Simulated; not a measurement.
# P2Na2Mn2, PBE: a self-consistent calculation at fixed positions

Program: an electronic-structure code (development build), plane waves with its own PAW datasets. The cell is a known structure type with other elements put in, then strained and with its atoms displaced. It was generated, and needn't be a real material.

## Input

Lengths are in Å, energies in eV and positions fractional. Keys for the starting density, mixing and convergence are left out.

```yaml
crystal:
  lattice:
    - [3.931084, 0.017675, 0.048015]
    - [0.017675, 3.849971, -0.012859]
    - [0.098016, -0.02625, 7.962468]
  atoms:
    - { symbol: P, position: [0.000117, 0.50413, 0.154451] }
    - { symbol: P, position: [0.491001, 0.992814, 0.827395] }
    - { symbol: Na, position: [0.026169, 0.518392, 0.647677] }
    - { symbol: Na, position: [0.48846, 0.982819, 0.367291] }
    - { symbol: Mn, position: [0.984072, 0.01591, 0.006181] }
    - { symbol: Mn, position: [0.480985, 0.484996, 0.982211] }
kpoints:
  mp_grid: { grid: [5, 5, 3], shift: [0.0, 0.0, 0.5] }
magnetization:
  spin_polarized: false
scf:
  occupations: { method: fermi_dirac, width: 0.1107 }
  lower_state_search: "off"
hamiltonian:
  pseudopotentials: { kind: paw }
  xc: pbe
basis:
  ecutwfc: 420
```

## Result

- Free energy: -12283.6021 eV per cell, -2047.2670 eV per atom (its zero depends on the PAW datasets)
- Energy extrapolated to zero smearing: -12283.4598 eV per cell
- Valence electrons: 58
- k-points at the start of the run: 38
- Spin: not polarised

Electrons near each atom are the smooth valence density's integral over a sphere (radii in Å: P 1.39, Na 1.40, Mn 1.40). The spheres may overlap, only waves up to 11 Å⁻¹ are summed, and the values aren't ionic charges.

| Atom | Electrons |
|---|---|
| P 1 | 4.79 |
| P 2 | 4.73 |
| Na 3 | 8.24 |
| Na 4 | 8.20 |
| Mn 5 | 14.82 |
| Mn 6 | 14.82 |

Long-wave Fourier components of the smooth valence density, as the integral over the cell of the density times exp(-iG·r), in electrons:

| h k l | d, Å | Re | Im |
|---|---|---|---|
| 0 0 1 | 7.960 | 22.0 | 1.80 |
| 0 0 2 | 3.980 | 18.1 | 1.68 |
| 1 0 0 | 3.930 | -0.05 | -2.12 |
| 0 1 0 | 3.850 | 0.00 | -0.50 |
| 1 0 1 | 3.559 | 1.76 | 5.62 |
| 1 0 -1 | 3.490 | 0.01 | -4.22 |
| 0 1 -1 | 3.475 | -0.63 | 5.31 |
| 0 1 1 | 3.457 | -0.75 | -11.5 |
| 1 0 2 | 2.832 | -0.77 | -18.0 |
| 0 1 -2 | 2.777 | 0.96 | -14.3 |
| 1 1 0 | 2.763 | 4.05 | 2.61 |
| 1 0 -2 | 2.763 | -0.49 | 18.1 |
| 0 1 2 | 2.758 | 1.23 | 9.72 |
| 1 -1 0 | 2.738 | 3.72 | 2.70 |

This state isn't known to be the ground state. Spin polarisation was switched off, and a magnetic state may lie much lower.
